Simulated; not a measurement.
# Co2O4, PBE: a self-consistent calculation at fixed positions

Program: an electronic-structure code (development build), plane waves with its own PAW datasets. The cell is a known structure type with other elements put in, at an estimated volume. It was generated, and needn't be a real material.

## Input

Lengths are in Å, energies in eV and positions fractional. Keys for the starting density, mixing and convergence are left out.

```yaml
crystal:
  lattice:
    - [4.38729536, 0.0, 0.0]
    - [0.0, 4.38729536, 0.0]
    - [0.0, 0.0, 2.88399596]
  atoms:
    - { symbol: Co, position: [0.0, 0.0, 0.0], spin: 3.0 }
    - { symbol: Co, position: [0.5, 0.5, 0.5], spin: 3.0 }
    - { symbol: O, position: [0.304, 0.304, 0.0] }
    - { symbol: O, position: [0.696, 0.696, 0.0] }
    - { symbol: O, position: [0.804, 0.196, 0.5] }
    - { symbol: O, position: [0.196, 0.804, 0.5] }
kpoints:
  mp_grid: { grid: [4, 4, 6], shift: [0.5, 0.5, 0.0] }
magnetization:
  spin_polarized: true
scf:
  occupations: { method: fermi_dirac, width: 0.032 }
hamiltonian:
  pseudopotentials: { kind: paw }
  xc: pbe
basis:
  ecutwfc: 420
```

## Result

- Free energy: -12517.6140 eV per cell, -2086.2690 eV per atom (its zero depends on the PAW datasets)
- Energy extrapolated to zero smearing: -12517.6113 eV per cell
- Valence electrons: 58
- k-points at the start of the run: 12
- Spin: collinear
- Total spin moment of the cell: about 2.2 μB

Electrons near each atom are the smooth valence density's integral over a sphere (radii in Å: Co 1.39, O 0.95). The spheres may overlap, only waves up to 11 Å⁻¹ are summed, and the values aren't ionic charges. The spin moments are the program's own, from other spheres that don't overlap.

| Atom | Electrons | Spin moment, μB |
|---|---|---|
| Co 1 | 17.93 | 0.66 |
| Co 2 | 17.93 | 0.66 |
| O 3 | 5.62 | 0.19 |
| O 4 | 5.62 | 0.19 |
| O 5 | 5.62 | 0.19 |
| O 6 | 5.62 | 0.19 |

Long-wave Fourier components of the smooth valence density, as the integral over the cell of the density times exp(-iG·r), in electrons:

| h k l | d, Å | Re | Im |
|---|---|---|---|
| 1 1 0 | 3.102 | 27.0 | 0.00 |
| 1 -1 0 | 3.102 | 27.0 | 0.00 |
| 0 1 1 | 2.410 | 16.9 | 0.00 |
| 0 1 -1 | 2.410 | 16.9 | 0.00 |
| 1 0 1 | 2.410 | 16.9 | 0.00 |
| 1 0 -1 | 2.410 | 16.9 | 0.00 |
| 0 2 0 | 2.194 | 10.2 | 0.00 |
| 2 0 0 | 2.194 | 10.2 | 0.00 |
| 1 1 1 | 2.112 | -11.4 | 0.00 |
| 1 1 -1 | 2.112 | -11.4 | 0.00 |
| 1 -1 1 | 2.112 | 11.4 | 0.00 |
| 1 -1 -1 | 2.112 | 11.4 | 0.00 |
| 1 2 0 | 1.962 | 6.91 | 0.00 |
| 1 -2 0 | 1.962 | -6.91 | 0.00 |

This state isn't known to be the ground state.
